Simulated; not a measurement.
# AgBiSe2, a composed functional: a self-consistent calculation at fixed positions

Program: an electronic-structure code (development build), plane waves with its own PAW datasets. The cell is a known structure type with other elements put in, at an estimated volume, with no exact symmetry. It was generated, and needn't be a real material.

## Input

Lengths are in Å, energies in eV and positions fractional. Keys for the starting density, mixing and convergence are left out.

```yaml
crystal:
  lattice:
    - [1.24471031, -4.00876914, 5.718e-05]
    - [6.42e-05, 2.1977027, -3.57628177]
    - [5.83258767, 4.00877817, -0.00017956]
  atoms:
    - { symbol: Ag, position: [0.986972, 0.984472, 0.980348] }
    - { symbol: Bi, position: [0.522927, 0.465241, 0.485342] }
    - { symbol: Se, position: [0.186208, 0.678209, 0.781362] }
    - { symbol: Se, position: [0.737366, 0.190297, 0.231692] }
kpoints:
  mp_grid: { grid: [5, 5, 3], shift: [0.0, 0.0, 0.5] }
magnetization:
  spin_polarized: false
scf:
  occupations: { method: fermi_dirac }
  lower_state_search: "off"
hamiltonian:
  pseudopotentials: { kind: paw }
  xc:
    exchange: { pbe: { weight: 1.0, kappa: 1.281, mu: 0.2362 } }
    correlation: pbe
basis:
  ecutwfc: 420
```

## Result

- Free energy: -31015.1097 eV per cell, -7753.7774 eV per atom (its zero depends on the PAW datasets)
- Energy extrapolated to zero smearing: -31015.1042 eV per cell
- Valence electrons: 66
- k-points at the start of the run: 38
- Spin: not polarised

Electrons near each atom are the smooth valence density's integral over a sphere (radii in Å: Ag 1.40, Bi 1.40, Se 1.40). The spheres may overlap, only waves up to 11 Å⁻¹ are summed, and the values aren't ionic charges.

| Atom | Electrons |
|---|---|
| Ag 1 | 17.97 |
| Bi 2 | 12.62 |
| Se 3 | 15.00 |
| Se 4 | 14.97 |

Long-wave Fourier components of the smooth valence density, as the integral over the cell of the density times exp(-iG·r), in electrons:

| h k l | d, Å | Re | Im |
|---|---|---|---|
| 0 0 1 | 6.649 | 9.02 | 0.81 |
| 1 -1 -1 | 3.576 | -0.89 | 2.94 |
| 1 0 0 | 3.576 | 8.70 | 3.35 |
| 0 1 0 | 3.576 | 4.22 | -1.01 |
| 0 1 1 | 3.415 | 0.08 | -2.78 |
| 1 -1 0 | 3.415 | -0.96 | 0.66 |
| 1 0 -1 | 3.415 | 0.88 | -8.87 |
| 0 0 2 | 3.325 | -0.39 | 6.73 |
| 1 -1 -2 | 2.938 | 38.0 | -9.00 |
| 1 0 1 | 2.938 | 40.8 | 6.40 |
| 0 1 -1 | 2.938 | 39.0 | 9.88 |
| 0 1 2 | 2.687 | -0.54 | -0.57 |
| 1 0 -2 | 2.687 | -3.75 | -2.59 |
| 1 -1 1 | 2.687 | 4.26 | 3.23 |

This state isn't known to be the ground state.
